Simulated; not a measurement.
# F3Bi, a composed functional: a self-consistent calculation at fixed positions

Program: an electronic-structure code (development build), plane waves with its own PAW datasets. The cell is strained, with displaced atoms. It was generated, and needn't be a real material.

## Input

Lengths are in Å, energies in eV and positions fractional. Keys for the starting density, mixing and convergence are left out.

```yaml
crystal:
  lattice:
    - [0.054039, 2.90512, 2.938071]
    - [3.062557, -0.021393, 3.013503]
    - [3.019249, 2.937244, 0.021915]
  atoms:
    - { symbol: F, position: [0.263392, 0.248063, 0.23013] }
    - { symbol: F, position: [0.785874, 0.715882, 0.739799] }
    - { symbol: Bi, position: [0.017181, 0.989711, 0.003325] }
    - { symbol: F, position: [0.516042, 0.502049, 0.51437] }
kpoints:
  mp_grid: { grid: [3, 3, 3], shift: [0, 0, 0] }
magnetization:
  spin_polarized: false
scf:
  occupations: { method: gaussian, width: 0.0197 }
hamiltonian:
  pseudopotentials: { kind: paw }
  xc: { exchange: pbe, correlation: pbe, exx: { coeff: 0.167 } }
basis:
  ecutwfc: 420
```

## Result

The hybrid ran on the mesh above. Its free energy and density were then corrected to a 5×5×5 mesh, by adding the change that a PBE run showed between the two meshes.

- Free energy: -14821.6267 eV per cell, -3705.4067 eV per atom (its zero depends on the PAW datasets)
- Valence electrons: 36
- k-points at the start of the run: 14
- Spin: not polarised

Electrons near each atom are the smooth valence density's integral over a sphere (radii in Å: F 0.96, Bi 1.40). The spheres may overlap, only waves up to 11 Å⁻¹ are summed, and the values aren't ionic charges.

| Atom | Electrons |
|---|---|
| F 1 | 6.69 |
| F 2 | 6.70 |
| Bi 3 | 12.16 |
| F 4 | 6.68 |

Long-wave Fourier components of the smooth valence density, as its integral over the cell times exp(-iG·r), in electrons:

| h k l | d, Å | Re | Im |
|---|---|---|---|
| 0 1 0 | 3.482 | 1.67 | 0.52 |
| 1 1 1 | 3.448 | 2.93 | 0.65 |
| 0 0 1 | 3.417 | 3.15 | 0.39 |
| 1 0 0 | 3.367 | 3.50 | -0.46 |
| 0 1 1 | 3.013 | 2.55 | -2.49 |
| 1 1 0 | 2.963 | 2.22 | -0.51 |
| 1 0 1 | 2.932 | 2.11 | -1.36 |
| 1 2 1 | 2.148 | 17.8 | 0.50 |
| 1 1 2 | 2.105 | 17.3 | -0.40 |
| 0 1 -1 | 2.103 | 17.5 | 0.90 |
| 1 -1 0 | 2.097 | 17.0 | -3.41 |
| 1 0 -1 | 2.079 | 17.1 | -2.52 |
| 2 1 1 | 2.065 | 16.9 | -2.90 |
| 0 2 1 | 1.827 | 1.40 | 1.19 |

This state isn't known to be the ground state.
